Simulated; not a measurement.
# KB2O5Cu, PBE: a self-consistent calculation at fixed positions

Program: an electronic-structure code (development build), plane waves with its own PAW datasets. The cell is a known structure type with other elements put in, at an estimated volume. It was generated, and needn't be a real material.

## Input

Lengths are in Å, energies in eV and positions fractional. Keys for the starting density, mixing and convergence are left out.

```yaml
crystal:
  lattice:
    - [3.210674, 4.537521, 0.0]
    - [3.210674, -4.537521, 0.0]
    - [0.420561, 0.0, -3.909467]
  atoms:
    - { symbol: K, position: [0.0, 0.0, 0.0] }
    - { symbol: B, position: [0.4879, 0.8705, 0.6] }
    - { symbol: B, position: [0.1295, 0.5121, 0.4] }
    - { symbol: O, position: [0.238, 0.762, 0.5] }
    - { symbol: O, position: [0.5411, 0.0853, 0.757] }
    - { symbol: O, position: [0.9147, 0.4589, 0.243] }
    - { symbol: O, position: [0.6666, 0.7608, 0.535] }
    - { symbol: O, position: [0.2392, 0.3334, 0.465] }
    - { symbol: Cu, position: [0.5898, 0.4102, 0.5] }
kpoints:
  mp_grid: { grid: [4, 4, 5], shift: [0.5, 0.5, 0.5] }
magnetization:
  spin_polarized: false
scf:
  occupations: { method: fermi_dirac }
  lower_state_search: "off"
hamiltonian:
  pseudopotentials: { kind: paw }
  xc: pbe
basis:
  ecutwfc: 420
```

## Result

- Free energy: -11315.4937 eV per cell, -1257.2771 eV per atom (its zero depends on the PAW datasets)
- Energy extrapolated to zero smearing: -11315.4818 eV per cell
- Valence electrons: 64
- k-points at the start of the run: 26
- Spin: not polarised

Electrons near each atom are the smooth valence density's integral over a sphere (radii in Å: K 1.40, B 1.15, O 0.95, Cu 1.40). The spheres may overlap, only waves up to 11 Å⁻¹ are summed, and the values aren't ionic charges.

| Atom | Electrons |
|---|---|
| K 1 | 7.88 |
| B 2 | 5.53 |
| B 3 | 5.53 |
| O 4 | 6.00 |
| O 5 | 5.83 |
| O 6 | 5.83 |
| O 7 | 5.84 |
| O 8 | 5.84 |
| Cu 9 | 19.18 |

Long-wave Fourier components of the smooth valence density, as its integral over the cell times exp(-iG·r), in electrons:

| h k l | d, Å | Re | Im |
|---|---|---|---|
| 0 1 0 | 5.222 | -10.3 | -5.42 |
| 1 0 0 | 5.222 | -10.3 | 5.42 |
| 1 -1 0 | 4.537 | 4.26 | -10.2 |
| 0 0 1 | 3.909 | -27.0 | 0.00 |
| 0 1 1 | 3.270 | 18.8 | 12.1 |
| 1 0 1 | 3.270 | 18.8 | -12.1 |
| 1 1 0 | 3.192 | 8.29 | 0.00 |
| 0 1 -1 | 3.006 | 20.2 | -8.36 |
| 1 0 -1 | 3.006 | 20.2 | 8.36 |
| 1 -1 1 | 2.962 | -2.95 | 7.33 |
| 1 -1 -1 | 2.962 | -2.95 | 7.33 |
| 1 -2 0 | 2.734 | 6.17 | 13.7 |
| 2 -1 0 | 2.734 | 6.17 | 13.7 |
| 1 1 1 | 2.613 | -9.59 | 0.00 |

This state isn't known to be the ground state.
